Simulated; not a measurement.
# BaPdTb2O5, a composed functional: a self-consistent calculation at fixed positions

Program: an electronic-structure code (development build), plane waves with its own PAW datasets. The cell is a known structure type with other elements put in, at an estimated volume. It was generated, and needn't be a real material.

## Input

Lengths are in Å, energies in eV and positions fractional. Keys for the starting density, mixing and convergence are left out.

```yaml
crystal:
  lattice:
    - [0.0, 5.900988, 0.0]
    - [3.853977, 0.0, 0.0]
    - [1.926989, 2.950494, -5.79782]
  atoms:
    - { symbol: Ba, position: [0.0, 0.0, 0.0] }
    - { symbol: Pd, position: [0.5, 0.5, 0.0] }
    - { symbol: Tb, position: [0.7029, 0.2029, 0.5942] }
    - { symbol: Tb, position: [0.2971, 0.7971, 0.4058] }
    - { symbol: O, position: [0.112, 0.352, 0.296] }
    - { symbol: O, position: [0.592, 0.352, 0.296] }
    - { symbol: O, position: [0.888, 0.648, 0.704] }
    - { symbol: O, position: [0.408, 0.648, 0.704] }
    - { symbol: O, position: [0.5, 0.0, 0.0] }
kpoints:
  mp_grid: { grid: [4, 5, 3], shift: [0.0, 0.0, 0.0] }
magnetization:
  spin_polarized: false
scf:
  occupations: { method: cold, width: 0.2093 }
  lower_state_search: "off"
hamiltonian:
  pseudopotentials: { kind: paw }
  xc: { exchange: rpw86, correlation: pbe }
basis:
  ecutwfc: 420
```

## Result

- Free energy: -35903.6646 eV per cell, -3989.2961 eV per atom (its zero depends on the PAW datasets)
- Energy extrapolated to zero smearing: -35903.6807 eV per cell
- Valence electrons: 96
- k-points at the start of the run: 31
- Spin: not polarised

Electrons near each atom are the smooth valence density's integral over a sphere (radii in Å: Ba 1.40, Pd 1.40, Tb 1.40, O 0.95). The spheres may overlap, only waves up to 11 Å⁻¹ are summed, and the values aren't ionic charges.

| Atom | Electrons |
|---|---|
| Ba 1 | 7.35 |
| Pd 2 | 17.74 |
| Tb 3 | 16.93 |
| Tb 4 | 16.93 |
| O 5 | 5.63 |
| O 6 | 5.63 |
| O 7 | 5.63 |
| O 8 | 5.63 |
| O 9 | 5.82 |

Long-wave Fourier components of the smooth valence density, as its integral over the cell times exp(-iG·r), in electrons:

| h k l | d, Å | Re | Im |
|---|---|---|---|
| 0 0 1 | 5.798 | -4.72 | 0.00 |
| 1 0 0 | 5.259 | -24.2 | 0.00 |
| 1 0 1 | 5.259 | -24.2 | 0.00 |
| 0 1 1 | 3.657 | -7.87 | 0.00 |
| 0 1 0 | 3.657 | -7.88 | 0.00 |
| 1 0 2 | 3.233 | 7.21 | 0.00 |
| 1 0 -1 | 3.233 | 7.21 | 0.00 |
| 1 1 1 | 3.227 | -12.1 | 0.00 |
| 1 -1 0 | 3.227 | -12.1 | 0.00 |
| 2 0 1 | 2.950 | 24.2 | 0.00 |
| 0 0 2 | 2.899 | 12.5 | 0.00 |
| 1 1 0 | 2.820 | 27.8 | 0.00 |
| 1 1 2 | 2.820 | 27.8 | 0.00 |
| 1 -1 -1 | 2.820 | 27.8 | 0.00 |

A later search on this cell and these settings reached a state 27 meV per atom lower, so the state above isn't the ground state.
